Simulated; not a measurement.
# TlAl, PBE: a self-consistent calculation at fixed positions

Program: an electronic-structure code (development build), plane waves with its own PAW datasets. The system is an isolated atom, molecule or cluster in a periodic box.

## Input

Lengths are in Å, energies in eV and positions fractional. Keys for the starting density, mixing and convergence are left out.

```yaml
crystal:
  lattice:
    - [9.811345, 0.0, 0.0]
    - [0.0, 9.893306, 0.0]
    - [0.0, 0.0, 7.905918]
  atoms:
    - { symbol: Tl, position: [0.452948, 0.915637, 0.978735] }
    - { symbol: Al, position: [0.665677, 0.159363, 0.825141] }
kpoints:
  mp_grid: { grid: [1, 1, 1], shift: [0.0, 0.0, 0.0] }
magnetization:
  spin_polarized: false
scf:
  occupations: { method: fermi_dirac }
  lower_state_search: "off"
hamiltonian:
  pseudopotentials: { kind: paw }
  xc: pbe
basis:
  ecutwfc: 420
```

## Result

- Free energy: -11977.3912 eV per cell, -5988.6956 eV per atom (its zero depends on the PAW datasets)
- Energy extrapolated to zero smearing: -11977.2510 eV per cell
- Valence electrons: 16
- k-points at the start of the run: 1
- Spin: not polarised

Electrons near each atom are the smooth valence density's integral over a sphere (radii in Å: Tl 1.40, Al 1.40). The spheres may overlap, only waves up to 11 Å⁻¹ are summed, and the values aren't ionic charges.

| Atom | Electrons |
|---|---|
| Tl 1 | 11.15 |
| Al 2 | 1.56 |

Long-wave Fourier components of the smooth valence density, as its integral over the cell times exp(-iG·r), in electrons:

| h k l | d, Å | Re | Im |
|---|---|---|---|
| 0 1 0 | 9.893 | 11.7 | 3.94 |
| 1 0 0 | 9.811 | -12.8 | -1.31 |
| 0 0 1 | 7.906 | 12.6 | 3.67 |
| 1 1 0 | 6.966 | -6.60 | -6.40 |
| 1 -1 0 | 6.966 | -13.2 | 2.72 |
| 0 1 1 | 6.176 | 10.7 | 6.96 |
| 0 1 -1 | 6.176 | 9.01 | 2.55 |
| 1 0 1 | 6.156 | -12.0 | -4.68 |
| 1 0 -1 | 6.156 | -9.65 | -0.13 |
| 1 1 1 | 5.227 | -6.89 | -7.04 |
| 1 1 -1 | 5.227 | -6.25 | -6.42 |
| 1 -1 1 | 5.227 | -11.1 | -0.46 |
| 1 -1 -1 | 5.227 | -10.4 | 5.29 |
| 0 2 0 | 4.947 | 4.21 | 7.32 |

This state isn't known to be the ground state.
